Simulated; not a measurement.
# ZrPd3, PBE: a self-consistent calculation at fixed positions

Program: an electronic-structure code (development build), plane waves with its own PAW datasets. The cell is a known structure type with other elements put in, then strained and with its atoms displaced. It was generated, and needn't be a real material.

## Input

Lengths are in Å, energies in eV and positions fractional. Keys for the starting density, mixing and convergence are left out.

```yaml
crystal:
  lattice:
    - [-0.013927, 3.173457, 3.031562]
    - [3.082935, -0.033373, 3.051008]
    - [3.000996, 3.110964, 0.048566]
  atoms:
    - { symbol: Zr, position: [0.481355, 0.499861, 0.524854] }
    - { symbol: Pd, position: [0.989638, 0.014709, 0.952372] }
    - { symbol: Pd, position: [0.224586, 0.244997, 0.26924] }
    - { symbol: Pd, position: [0.753274, 0.711013, 0.7584] }
kpoints:
  mp_grid: { grid: [5, 5, 5], shift: [0.5, 0.5, 0.0] }
magnetization:
  spin_polarized: false
scf:
  occupations: { method: fermi_dirac }
  lower_state_search: "off"
hamiltonian:
  pseudopotentials: { kind: paw }
  xc: pbe
basis:
  ecutwfc: 420
```

## Result

- Free energy: -25103.4655 eV per cell, -6275.8664 eV per atom (its zero depends on the PAW datasets)
- Energy extrapolated to zero smearing: -25103.4317 eV per cell
- Valence electrons: 66
- k-points at the start of the run: 63
- Spin: not polarised

Electrons near each atom are the smooth valence density's integral over a sphere (radii in Å: Zr 1.40, Pd 1.40). The spheres may overlap, only waves up to 11 Å⁻¹ are summed, and the values aren't ionic charges.

| Atom | Electrons |
|---|---|
| Zr 1 | 10.37 |
| Pd 2 | 17.73 |
| Pd 3 | 17.75 |
| Pd 4 | 17.71 |

Long-wave Fourier components of the smooth valence density, as the integral over the cell of the density times exp(-iG·r), in electrons:

| h k l | d, Å | Re | Im |
|---|---|---|---|
| 0 1 0 | 3.600 | 3.22 | -1.61 |
| 1 0 0 | 3.568 | 8.45 | 0.18 |
| 1 1 1 | 3.550 | 6.90 | 3.96 |
| 0 0 1 | 3.474 | 4.67 | 4.98 |
| 1 0 1 | 3.158 | -6.60 | 4.50 |
| 0 1 1 | 3.047 | -5.81 | 0.28 |
| 1 1 0 | 3.016 | -5.27 | -4.45 |
| 1 -1 0 | 2.228 | 29.1 | 0.63 |
| 2 1 1 | 2.192 | 28.1 | 6.25 |
| 0 1 -1 | 2.170 | 27.4 | 1.10 |
| 1 2 1 | 2.168 | 27.6 | 5.55 |
| 1 1 2 | 2.159 | 26.9 | 4.32 |
| 1 0 -1 | 2.120 | 26.9 | 1.56 |
| 2 0 1 | 1.907 | 1.43 | 2.51 |

This state isn't known to be the ground state.
